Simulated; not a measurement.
# O4Ag8, PBE: a self-consistent calculation at fixed positions

Program: an electronic-structure code (development build), plane waves with its own PAW datasets. The cell is disordered. It was generated, and needn't be a real material.

## Input

Lengths are in Å, energies in eV and positions fractional. Keys for the starting density, mixing and convergence are left out.

```yaml
crystal:
  lattice:
    - [5.921346, 0.140852, 0.282997]
    - [-0.577284, 6.40502, 0.257458]
    - [1.316142, -0.124, 5.87212]
  atoms:
    - { symbol: O, position: [0.254886, 0.436924, 0.83064] }
    - { symbol: O, position: [0.384326, 0.872721, 0.512424] }
    - { symbol: O, position: [0.557865, 0.533071, 0.708705] }
    - { symbol: O, position: [0.49379, 0.095474, 0.278335] }
    - { symbol: Ag, position: [0.099387, 0.102763, 0.48944] }
    - { symbol: Ag, position: [0.352937, 0.509433, 0.426753] }
    - { symbol: Ag, position: [0.701786, 0.86958, 0.761678] }
    - { symbol: Ag, position: [0.876151, 0.455466, 0.402138] }
    - { symbol: Ag, position: [0.060966, 0.129643, 0.985785] }
    - { symbol: Ag, position: [0.240557, 0.738284, 0.059478] }
    - { symbol: Ag, position: [0.659923, 0.36721, 0.006647] }
    - { symbol: Ag, position: [0.735943, 0.813152, 0.227326] }
kpoints:
  mp_grid: { grid: [3, 3, 3], shift: [0.5, 0.0, 0.0] }
magnetization:
  spin_polarized: false
scf:
  occupations: { method: fermi_dirac }
  lower_state_search: "off"
hamiltonian:
  pseudopotentials: { kind: paw }
  xc: pbe
basis:
  ecutwfc: 420
```

## Result

- Free energy: -62979.5182 eV per cell, -5248.2932 eV per atom (its zero depends on the PAW datasets)
- Energy extrapolated to zero smearing: -62979.4447 eV per cell
- Valence electrons: 176
- k-points at the start of the run: 14
- Spin: not polarised

Electrons near each atom are the smooth valence density's integral over a sphere (radii in Å: O 0.95, Ag 1.40). The spheres may overlap, only waves up to 11 Å⁻¹ are summed, and the values aren't ionic charges.

| Atom | Electrons |
|---|---|
| O 1 | 5.37 |
| O 2 | 5.34 |
| O 3 | 5.41 |
| O 4 | 5.33 |
| Ag 5 | 17.92 |
| Ag 6 | 17.94 |
| Ag 7 | 17.86 |
| Ag 8 | 17.92 |
| Ag 9 | 17.91 |
| Ag 10 | 17.86 |
| Ag 11 | 17.86 |
| Ag 12 | 17.95 |

Long-wave Fourier components of the smooth valence density, as its integral over the cell times exp(-iG·r), in electrons:

| h k l | d, Å | Re | Im |
|---|---|---|---|
| 0 1 0 | 6.422 | -4.67 | 6.08 |
| 0 0 1 | 5.804 | 1.99 | -18.4 |
| 1 0 0 | 5.706 | 1.56 | 4.95 |
| 1 0 1 | 4.746 | -1.95 | 2.99 |
| 1 -1 0 | 4.413 | 24.1 | 19.4 |
| 0 1 1 | 4.342 | 12.7 | 10.1 |
| 0 1 -1 | 4.271 | 5.09 | -5.85 |
| 1 1 0 | 4.132 | 12.1 | -19.8 |
| 1 -1 1 | 3.895 | -19.7 | 5.13 |
| 1 1 1 | 3.743 | 20.1 | 9.99 |
| 1 0 -1 | 3.618 | 0.23 | 11.8 |
| 1 -1 -1 | 3.225 | 3.76 | -20.8 |
| 0 2 0 | 3.211 | 11.5 | 15.0 |
| 1 1 -1 | 3.084 | 21.2 | 6.41 |

This state isn't known to be the ground state.
